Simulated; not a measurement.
# O6Si2Mg2, r2SCAN: a self-consistent calculation at fixed positions

Program: an electronic-structure code (development build), plane waves with its own PAW datasets. The cell matches entry 1528946 of the Crystallography Open Database, at 0.979 times its volume per atom.

## Input

Lengths are in Å, energies in eV and positions fractional. Keys for the starting density, mixing and convergence are left out.

```yaml
crystal:
  lattice:
    - [2.444292, 0.0, 0.0]
    - [1.222146, -3.99754, 0.0]
    - [0.0, 0.0, -6.064069]
  atoms:
    - { symbol: O, position: [0.073, 0.854, 0.75] }
    - { symbol: O, position: [0.927, 0.146, 0.25] }
    - { symbol: Si, position: [0.0, 0.0, 0.0] }
    - { symbol: Si, position: [0.0, 0.0, 0.5] }
    - { symbol: O, position: [0.363, 0.274, 0.559] }
    - { symbol: O, position: [0.637, 0.726, 0.059] }
    - { symbol: O, position: [0.637, 0.726, 0.441] }
    - { symbol: O, position: [0.363, 0.274, 0.941] }
    - { symbol: Mg, position: [0.253, 0.494, 0.25] }
    - { symbol: Mg, position: [0.747, 0.506, 0.75] }
kpoints:
  mp_grid: { grid: [8, 5, 3], shift: [0.0, 0.0, 0.0] }
magnetization:
  spin_polarized: false
scf:
  occupations: { method: fermi_dirac, width: 0.0131 }
  lower_state_search: "off"
hamiltonian:
  pseudopotentials: { kind: paw }
  xc: r2scan
basis:
  ecutwfc: 500
```

## Result

- Free energy: -8547.8026 eV per cell, -854.7803 eV per atom (its zero depends on the PAW datasets)
- Energy extrapolated to zero smearing: -8547.8026 eV per cell
- Valence electrons: 64
- k-points at the start of the run: 42
- Spin: not polarised

Electrons near each atom are the smooth valence density's integral over a sphere (radii in Å: O 0.95, Si 1.40, Mg 1.40). The spheres may overlap, only waves up to 11 Å⁻¹ are summed, and the values aren't ionic charges.

| Atom | Electrons |
|---|---|
| O 1 | 6.32 |
| O 2 | 6.32 |
| Si 3 | 9.34 |
| Si 4 | 9.34 |
| O 5 | 6.25 |
| O 6 | 6.25 |
| O 7 | 6.25 |
| O 8 | 6.25 |
| Mg 9 | 11.78 |
| Mg 10 | 11.78 |

Long-wave Fourier components of the smooth valence density, as its integral over the cell times exp(-iG·r), in electrons:

| h k l | d, Å | Re | Im |
|---|---|---|---|
| 0 1 0 | 3.998 | -9.20 | 0.00 |
| 0 1 1 | 3.338 | -1.38 | 0.00 |
| 0 1 -1 | 3.338 | 1.38 | 0.00 |
| 0 0 2 | 3.032 | -8.05 | 0.00 |
| 0 1 2 | 2.416 | 7.29 | 0.00 |
| 0 1 -2 | 2.416 | 7.29 | 0.00 |
| 1 0 0 | 2.337 | -2.65 | 0.00 |
| 1 1 0 | 2.337 | -2.65 | 0.00 |
| 1 0 1 | 2.181 | -5.12 | 0.00 |
| 1 0 -1 | 2.181 | 5.12 | 0.00 |
| 1 1 1 | 2.181 | 5.12 | 0.00 |
| 1 1 -1 | 2.181 | -5.12 | 0.00 |
| 0 2 0 | 1.999 | -2.10 | 0.00 |
| 0 2 1 | 1.898 | -6.14 | 0.00 |

This state isn't known to be the ground state.
